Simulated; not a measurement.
# Ba3Si6, r2SCAN: a self-consistent calculation at fixed positions

Program: an electronic-structure code (development build), plane waves with its own PAW datasets. The cell is a known structure type with other elements put in, at an estimated volume, with no exact symmetry. It was generated, and needn't be a real material.

## Input

Lengths are in Å, energies in eV and positions fractional. Keys for the starting density, mixing and convergence are left out.

```yaml
crystal:
  lattice:
    - [2.57647267, 4.53367781, -0.01503586]
    - [-2.66089253, 4.58241822, 0.05048763]
    - [-0.09410676, 0.0293967, 7.70128708]
  atoms:
    - { symbol: Ba, position: [0.50165, 0.999536, 0.83374] }
    - { symbol: Ba, position: [0.020501, 0.498069, 0.162252] }
    - { symbol: Ba, position: [0.512719, 0.482328, 0.495379] }
    - { symbol: Si, position: [0.156259, 0.681238, 0.833142] }
    - { symbol: Si, position: [0.309375, 0.849528, 0.148096] }
    - { symbol: Si, position: [0.15093, 0.180332, 0.501743] }
    - { symbol: Si, position: [0.838197, 0.336333, 0.813672] }
    - { symbol: Si, position: [0.675839, 0.154195, 0.172557] }
    - { symbol: Si, position: [0.858974, 0.823741, 0.489732] }
kpoints:
  mp_grid: { grid: [4, 4, 3], shift: [0.5, 0.0, 0.5] }
magnetization:
  spin_polarized: false
scf:
  occupations: { method: fermi_dirac }
  lower_state_search: "off"
hamiltonian:
  pseudopotentials: { kind: paw }
  xc: r2scan
basis:
  ecutwfc: 500
```

## Result

- Free energy: -21719.5990 eV per cell, -2413.2888 eV per atom (its zero depends on the PAW datasets)
- Energy extrapolated to zero smearing: -21719.4756 eV per cell
- Valence electrons: 54
- k-points at the start of the run: 24
- Spin: not polarised

Electrons near each atom are the smooth valence density's integral over a sphere (radii in Å: Ba 1.40, Si 1.40). The spheres may overlap, only waves up to 11 Å⁻¹ are summed, and the values aren't ionic charges.

| Atom | Electrons |
|---|---|
| Ba 1 | 7.68 |
| Ba 2 | 7.68 |
| Ba 3 | 7.69 |
| Si 4 | 3.17 |
| Si 5 | 3.17 |
| Si 6 | 3.19 |
| Si 7 | 3.18 |
| Si 8 | 3.17 |
| Si 9 | 3.16 |

Long-wave Fourier components of the smooth valence density, as the integral over the cell of the density times exp(-iG·r), in electrons:

| h k l | d, Å | Re | Im |
|---|---|---|---|
| 0 0 1 | 7.699 | 0.06 | 0.03 |
| 0 1 0 | 4.576 | -3.47 | -0.69 |
| 1 1 0 | 4.557 | -3.41 | 1.04 |
| 1 0 0 | 4.504 | -2.56 | -0.37 |
| 0 1 1 | 3.978 | 3.70 | 6.59 |
| 1 1 1 | 3.934 | -5.83 | -0.11 |
| 1 0 -1 | 3.918 | 3.54 | 4.45 |
| 1 1 -1 | 3.909 | -7.78 | 0.26 |
| 0 1 -1 | 3.891 | 3.84 | -4.44 |
| 1 0 1 | 3.858 | 2.42 | -6.55 |
| 0 0 2 | 3.850 | 0.17 | 0.01 |
| 0 1 2 | 2.983 | -2.72 | 3.92 |
| 1 0 -2 | 2.952 | -1.57 | 4.24 |
| 1 1 2 | 2.952 | 4.43 | -0.06 |

This state isn't known to be the ground state.
